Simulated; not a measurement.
# Ca2F2, PBE: a self-consistent calculation at fixed positions

Program: an electronic-structure code (development build), plane waves with its own PAW datasets. The cell is a known structure type with other elements put in, then strained and with its atoms displaced. It was generated, and needn't be a real material.

## Input

Lengths are in Å, energies in eV and positions fractional. Keys for the starting density, mixing and convergence are left out.

```yaml
crystal:
  lattice:
    - [3.423319, 0.031259, -0.072038]
    - [0.031259, 3.677849, -0.066047]
    - [-0.128344, -0.11767, 6.227332]
  atoms:
    - { symbol: Ca, position: [0.069495, 0.520637, 0.142013] }
    - { symbol: Ca, position: [0.468576, 0.917875, 0.876172] }
    - { symbol: F, position: [0.021333, 0.415439, 0.689824] }
    - { symbol: F, position: [0.50437, 0.016416, 0.32302] }
kpoints:
  mp_grid: { grid: [5, 5, 3], shift: [0.5, 0.0, 0.5] }
magnetization:
  spin_polarized: false
scf:
  occupations: { method: fermi_dirac }
  lower_state_search: "off"
hamiltonian:
  pseudopotentials: { kind: paw }
  xc: pbe
basis:
  ecutwfc: 420
```

## Result

- Free energy: -5252.0771 eV per cell, -1313.0193 eV per atom (its zero depends on the PAW datasets)
- Energy extrapolated to zero smearing: -5252.0303 eV per cell
- Valence electrons: 34
- k-points at the start of the run: 38
- Spin: not polarised

Electrons near each atom are the smooth valence density's integral over a sphere (radii in Å: Ca 1.40, F 0.96). The spheres may overlap, only waves up to 11 Å⁻¹ are summed, and the values aren't ionic charges.

| Atom | Electrons |
|---|---|
| Ca 1 | 8.55 |
| Ca 2 | 8.55 |
| F 3 | 6.63 |
| F 4 | 6.63 |

Long-wave Fourier components of the smooth valence density, as its integral over the cell times exp(-iG·r), in electrons:

| h k l | d, Å | Re | Im |
|---|---|---|---|
| 0 0 1 | 6.220 | 5.82 | -0.42 |
| 0 1 0 | 3.676 | 0.01 | 0.31 |
| 1 0 0 | 3.421 | -0.50 | -4.39 |
| 0 1 -1 | 3.216 | -1.44 | 5.43 |
| 0 1 1 | 3.115 | 0.01 | 2.28 |
| 0 0 2 | 3.110 | -8.38 | 0.71 |
| 1 0 -1 | 3.051 | -0.05 | -4.30 |
| 1 0 1 | 2.947 | -0.53 | 0.30 |
| 1 1 0 | 2.525 | -16.9 | -1.81 |
| 1 -1 0 | 2.484 | -17.5 | 5.48 |
| 0 1 -2 | 2.418 | 4.12 | -13.2 |
| 1 1 -1 | 2.386 | -7.20 | -0.89 |
| 1 0 -2 | 2.350 | 0.05 | 16.0 |
| 0 1 2 | 2.333 | -1.77 | 16.5 |

This state isn't known to be the ground state.
